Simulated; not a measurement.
# Pd4Sb4Se4, a composed functional: a self-consistent calculation at fixed positions

Program: an electronic-structure code (development build), plane waves with its own PAW datasets. The cell is disordered. It was generated, and needn't be a real material.

## Input

Lengths are in Å, energies in eV and positions fractional. Keys for the starting density, mixing and convergence are left out.

```yaml
crystal:
  lattice:
    - [6.563458, -1.625078, 0.65887]
    - [-0.582155, 5.71539, -0.532818]
    - [1.032168, 0.591474, 7.892673]
  atoms:
    - { symbol: Pd, position: [0.749825, 0.099248, 0.348031] }
    - { symbol: Pd, position: [0.827883, 0.00612, 0.972066] }
    - { symbol: Pd, position: [0.510375, 0.477873, 0.521367] }
    - { symbol: Pd, position: [0.249371, 0.978707, 0.825276] }
    - { symbol: Sb, position: [0.110335, 0.447911, 0.753144] }
    - { symbol: Sb, position: [0.806846, 0.500279, 0.066981] }
    - { symbol: Sb, position: [0.213973, 0.078154, 0.39326] }
    - { symbol: Sb, position: [0.179691, 0.35172, 0.103682] }
    - { symbol: Se, position: [0.691287, 0.199144, 0.705363] }
    - { symbol: Se, position: [0.394032, 0.85952, 0.111777] }
    - { symbol: Se, position: [0.550287, 0.586508, 0.854419] }
    - { symbol: Se, position: [0.93525, 0.616514, 0.382058] }
kpoints:
  mp_grid: { grid: [3, 4, 3], shift: [0.0, 0.5, 0.0] }
magnetization:
  spin_polarized: false
scf:
  occupations: { method: fermi_dirac }
  lower_state_search: "off"
hamiltonian:
  pseudopotentials: { kind: paw }
  xc: { exchange: { pbe: 0.69, slater: 0.31 }, correlation: pbe }
basis:
  ecutwfc: 420
```

## Result

- Free energy: -75070.0058 eV per cell, -6255.8338 eV per atom (its zero depends on the PAW datasets)
- Energy extrapolated to zero smearing: -75069.8887 eV per cell
- Valence electrons: 196
- k-points at the start of the run: 18
- Spin: not polarised

Electrons near each atom are the smooth valence density's integral over a sphere (radii in Å: Pd 1.40, Sb 1.40, Se 1.40). The spheres may overlap, only waves up to 11 Å⁻¹ are summed, and the values aren't ionic charges.

| Atom | Electrons |
|---|---|
| Pd 1 | 16.96 |
| Pd 2 | 17.14 |
| Pd 3 | 17.06 |
| Pd 4 | 17.01 |
| Sb 5 | 12.96 |
| Sb 6 | 12.95 |
| Sb 7 | 12.95 |
| Sb 8 | 13.02 |
| Se 9 | 14.79 |
| Se 10 | 14.85 |
| Se 11 | 14.89 |
| Se 12 | 14.89 |

Long-wave Fourier components of the smooth valence density, as its integral over the cell times exp(-iG·r), in electrons:

| h k l | d, Å | Re | Im |
|---|---|---|---|
| 0 0 1 | 7.809 | 16.0 | 4.22 |
| 1 0 0 | 6.245 | -2.58 | 9.64 |
| 1 0 1 | 5.453 | 9.03 | -19.1 |
| 0 1 0 | 5.414 | -1.25 | -15.3 |
| 1 -1 0 | 5.039 | -5.64 | 1.33 |
| 0 1 1 | 4.540 | 15.9 | 4.93 |
| 1 -1 1 | 4.501 | -4.05 | 26.2 |
| 1 0 -1 | 4.452 | -0.49 | 9.77 |
| 0 1 -1 | 4.364 | 4.70 | 21.0 |
| 1 -1 -1 | 4.010 | -2.83 | 14.0 |
| 0 0 2 | 3.904 | 4.65 | 23.4 |
| 1 0 2 | 3.666 | -11.8 | 25.1 |
| 1 1 0 | 3.533 | 9.25 | -13.0 |
| 1 1 1 | 3.407 | -7.78 | -0.06 |

This state isn't known to be the ground state.
